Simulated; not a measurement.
# SnBr2, r2SCANh: a self-consistent calculation at fixed positions

Program: an electronic-structure code (development build), plane waves with its own PAW datasets. The system is an isolated atom, molecule or cluster in a periodic box.

## Input

Lengths are in Å, energies in eV and positions fractional. Keys for the starting density, mixing and convergence are left out.

```yaml
crystal:
  lattice:
    - [15.93839, 0.0, 0.0]
    - [0.0, 15.93839, 0.0]
    - [0.0, 0.0, 15.93839]
  atoms:
    - { symbol: Sn, position: [0.5, 0.5, 0.5] }
    - { symbol: Br, position: [0.5, 0.5, 0.658690453] }
    - { symbol: Br, position: [0.5, 0.5, 0.341309547] }
kpoints:
  mp_grid: { grid: [1, 1, 1], shift: [0, 0, 0] }
magnetization:
  spin_polarized: false
scf:
  occupations: { method: gaussian, width: 0.1663 }
hamiltonian:
  pseudopotentials: { kind: paw }
  xc: r2scanh
basis:
  ecutwfc: 500
```

## Result

- Free energy: -11623.8015 eV per cell, -3874.6005 eV per atom (its zero depends on the PAW datasets)
- Valence electrons: 28
- k-points at the start of the run: 1
- Spin: not polarised

Electrons near each atom are the smooth valence density's integral over a sphere (radii in Å: Sn 1.40, Br 1.40). The spheres may overlap, only waves up to 11 Å⁻¹ are summed, and the values aren't ionic charges.

| Atom | Electrons |
|---|---|
| Sn 1 | 12.02 |
| Br 2 | 6.09 |
| Br 3 | 6.09 |

Long-wave Fourier components of the smooth valence density, as its integral over the cell times exp(-iG·r), in electrons:

| h k l | d, Å | Re | Im |
|---|---|---|---|
| 0 0 1 | 15.938 | -20.8 | 0.00 |
| 0 1 0 | 15.938 | -27.2 | 0.00 |
| 1 0 0 | 15.938 | -27.2 | 0.00 |
| 0 1 1 | 11.270 | 20.2 | 0.00 |
| 0 1 -1 | 11.270 | 20.2 | 0.00 |
| 1 0 1 | 11.270 | 20.2 | 0.00 |
| 1 0 -1 | 11.270 | 20.2 | 0.00 |
| 1 1 0 | 11.270 | 26.5 | 0.00 |
| 1 -1 0 | 11.270 | 26.5 | 0.00 |
| 1 1 1 | 9.202 | -19.7 | 0.00 |
| 1 1 -1 | 9.202 | -19.7 | 0.00 |
| 1 -1 1 | 9.202 | -19.7 | 0.00 |
| 1 -1 -1 | 9.202 | -19.7 | 0.00 |
| 0 0 2 | 7.969 | 7.01 | 0.00 |

This state isn't known to be the ground state.
